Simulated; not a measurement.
# Cu, PBE: a self-consistent calculation at fixed positions

Program: an electronic-structure code (development build), plane waves with its own PAW datasets. The cell matches entry 7101269 of the Crystallography Open Database, at 0.957 times its volume per atom.

## Input

Lengths are in Å, energies in eV and positions fractional. Keys for the starting density, mixing and convergence are left out.

```yaml
crystal:
  lattice:
    - [0.0, 1.781082, 1.781082]
    - [1.781082, 0.0, 1.781082]
    - [1.781082, 1.781082, 0.0]
  atoms:
    - { symbol: Cu, position: [0.0, 0.0, 0.0] }
kpoints:
  mp_grid: { grid: [9, 9, 9], shift: [0.0, 0.0, 0.0] }
magnetization:
  spin_polarized: false
scf:
  occupations: { method: cold, width: 0.0584 }
  lower_state_search: "off"
hamiltonian:
  pseudopotentials: { kind: paw }
  xc: pbe
basis:
  ecutwfc: 420
```

## Result

- Free energy: -6625.1698 eV per cell, -6625.1698 eV per atom (its zero depends on the PAW datasets)
- Energy extrapolated to zero smearing: -6625.1697 eV per cell
- Valence electrons: 19
- k-points at the start of the run: 35
- Spin: not polarised

Electrons near each atom are the smooth valence density's integral over a sphere (radii in Å: Cu 1.40). The spheres may overlap, only waves up to 11 Å⁻¹ are summed, and the values aren't ionic charges.

| Atom | Electrons |
|---|---|
| Cu 1 | 18.93 |

Long-wave Fourier components of the smooth valence density, as its integral over the cell times exp(-iG·r), in electrons:

| h k l | d, Å | Re | Im |
|---|---|---|---|
| 0 0 1 | 2.057 | 11.6 | 0.00 |
| 0 1 0 | 2.057 | 11.6 | 0.00 |
| 1 0 0 | 2.057 | 11.6 | 0.00 |
| 1 1 1 | 2.057 | 11.6 | 0.00 |
| 0 1 1 | 1.781 | 10.3 | 0.00 |
| 1 0 1 | 1.781 | 10.3 | 0.00 |
| 1 1 0 | 1.781 | 10.3 | 0.00 |
| 0 1 -1 | 1.259 | 6.77 | 0.00 |
| 1 0 -1 | 1.259 | 6.77 | 0.00 |
| 1 1 2 | 1.259 | 6.77 | 0.00 |
| 1 2 1 | 1.259 | 6.77 | 0.00 |
| 1 -1 0 | 1.259 | 6.77 | 0.00 |
| 2 1 1 | 1.259 | 6.77 | 0.00 |
| 0 1 2 | 1.074 | 5.07 | 0.00 |

This state isn't known to be the ground state.
